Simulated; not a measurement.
# PBO4Se, a composed functional: a self-consistent calculation at fixed positions

Program: an electronic-structure code (development build), plane waves with its own PAW datasets. The cell is a crystal's, with a point defect. It was generated, and needn't be a real material.

## Input

Lengths are in Å, energies in eV and positions fractional. Keys for the starting density, mixing and convergence are left out.

```yaml
crystal:
  lattice:
    - [-0.024651, 4.944163, 0.008292]
    - [4.912376, -0.024651, 0.01703]
    - [2.430811, 2.453401, -3.732426]
  atoms:
    - { symbol: P, position: [0.001515, 0.005168, 0.997558] }
    - { symbol: B, position: [0.752904, 0.246412, 0.500014] }
    - { symbol: O, position: [0.392159, 0.26966, 0.745947] }
    - { symbol: O, position: [0.73496, 0.120921, 0.268551] }
    - { symbol: O, position: [0.871339, 0.9898, 0.741824] }
    - { symbol: O, position: [0.004682, 0.605193, 0.268324] }
    - { symbol: Se, position: [0.252628, 0.68883, 0.480517] }
kpoints:
  mp_grid: { grid: [4, 5, 5], shift: [0.5, 0.5, 0.5] }
magnetization:
  spin_polarized: false
scf:
  occupations: { method: cold, width: 0.0319 }
  lower_state_search: "off"
hamiltonian:
  pseudopotentials: { kind: paw }
  xc: { exchange: r2scan, correlation: pbesol }
basis:
  ecutwfc: 500
```

## Result

- Free energy: -8677.0620 eV per cell, -1239.5803 eV per atom (its zero depends on the PAW datasets)
- Energy extrapolated to zero smearing: -8677.0618 eV per cell
- Valence electrons: 48
- k-points at the start of the run: 50
- Spin: not polarised

Electrons near each atom are the smooth valence density's integral over a sphere (radii in Å: P 1.39, B 1.15, O 0.95, Se 1.40). The spheres may overlap, only waves up to 11 Å⁻¹ are summed, and the values aren't ionic charges.

| Atom | Electrons |
|---|---|
| P 1 | 6.19 |
| B 2 | 3.28 |
| O 3 | 5.76 |
| O 4 | 5.78 |
| O 5 | 5.77 |
| O 6 | 5.75 |
| Se 7 | 14.89 |

Long-wave Fourier components of the smooth valence density, as its integral over the cell times exp(-iG·r), in electrons:

| h k l | d, Å | Re | Im |
|---|---|---|---|
| 1 0 0 | 4.133 | 6.45 | -5.66 |
| 0 1 0 | 4.121 | 1.88 | 4.93 |
| 1 0 1 | 4.120 | 4.79 | 5.63 |
| 0 1 1 | 4.095 | 12.6 | -4.60 |
| 0 0 1 | 3.745 | -12.8 | -1.37 |
| 1 -1 0 | 3.502 | -10.8 | 5.03 |
| 1 1 1 | 3.467 | -10.9 | -5.46 |
| 1 -1 1 | 2.561 | 11.9 | 9.04 |
| 1 -1 -1 | 2.555 | 9.99 | -16.7 |
| 1 1 0 | 2.554 | 10.3 | 15.4 |
| 1 1 2 | 2.535 | 8.88 | -6.45 |
| 2 0 1 | 2.472 | 2.70 | 1.26 |
| 0 2 1 | 2.456 | -1.77 | 7.02 |
| 0 1 -1 | 2.232 | -0.48 | -10.8 |

This state isn't known to be the ground state.
